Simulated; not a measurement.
# Mn2VO3, r2SCAN50: a self-consistent calculation at fixed positions

Program: an electronic-structure code (development build), plane waves with its own PAW datasets. The cell is a known structure type with other elements put in, at an estimated volume. It was generated, and needn't be a real material.

## Input

Lengths are in Å, energies in eV and positions fractional. Keys for the starting density, mixing and convergence are left out.

```yaml
crystal:
  lattice:
    - [2.581285, 4.470915, 0.0]
    - [-2.581285, 4.470915, 0.0]
    - [0.0, 0.0, 3.471467]
  atoms:
    - { symbol: Mn, position: [0.3333, 0.3334, 0.5], spin: 4.5 }
    - { symbol: Mn, position: [0.6666, 0.6667, 0.5], spin: -4.5 }
    - { symbol: V, position: [0.0, 0.0, 0.0], spin: -2.0 }
    - { symbol: O, position: [0.5, 0.5, 0.0], spin: 0.0 }
    - { symbol: O, position: [0.5, 0.0, 0.0], spin: 0.0 }
    - { symbol: O, position: [0.0, 0.5, 0.0], spin: 0.0 }
kpoints:
  mp_grid: { grid: [4, 4, 5], shift: [0, 0, 0] }
magnetization:
  spin_polarized: true
scf:
  occupations: { method: fermi_dirac }
hamiltonian:
  pseudopotentials: { kind: paw }
  xc: r2scan50
basis:
  ecutwfc: 500
```

## Result

- Free energy: -12420.8251 eV per cell, -2070.1375 eV per atom (its zero depends on the PAW datasets)
- Energy extrapolated to zero smearing: -12420.8251 eV per cell
- Valence electrons: 61
- k-points at the start of the run: 30
- Spin: collinear
- Total spin moment of the cell: about -3.0 μB

Electrons near each atom are the smooth valence density's integral over a sphere (radii in Å: Mn 1.40, V 1.40, O 0.95). The spheres may overlap, only waves up to 11 Å⁻¹ are summed, and the values aren't ionic charges. The spin moments are the program's own, from other spheres that don't overlap.

| Atom | Electrons | Spin moment, μB |
|---|---|---|
| Mn 1 | 13.88 | 4.38 |
| Mn 2 | 13.88 | -4.39 |
| V 3 | 11.33 | -2.57 |
| O 4 | 5.67 | 0.01 |
| O 5 | 5.67 | 0.01 |
| O 6 | 5.67 | 0.01 |

Long-wave Fourier components of the smooth valence density, as its integral over the cell times exp(-iG·r), in electrons:

| h k l | d, Å | Re | Im |
|---|---|---|---|
| 0 1 0 | 4.471 | -7.72 | 0.01 |
| 1 0 0 | 4.471 | -7.73 | 0.00 |
| 1 1 0 | 4.471 | -7.72 | 0.00 |
| 0 0 1 | 3.471 | 1.98 | 0.00 |
| 0 1 1 | 2.742 | 13.2 | -0.01 |
| 0 1 -1 | 2.742 | 13.3 | -0.01 |
| 1 0 1 | 2.742 | 13.2 | 0.00 |
| 1 0 -1 | 2.742 | 13.3 | 0.00 |
| 1 1 1 | 2.742 | 13.2 | 0.00 |
| 1 1 -1 | 2.742 | 13.2 | 0.00 |
| 1 -1 0 | 2.581 | 22.2 | 0.01 |
| 1 2 0 | 2.581 | 22.2 | -0.01 |
| 2 1 0 | 2.581 | 22.2 | 0.01 |
| 0 2 0 | 2.236 | 8.67 | 0.00 |

This state isn't known to be the ground state. A hybrid can settle in a wrong state on a partly filled d or f shell, so these values are doubtful.
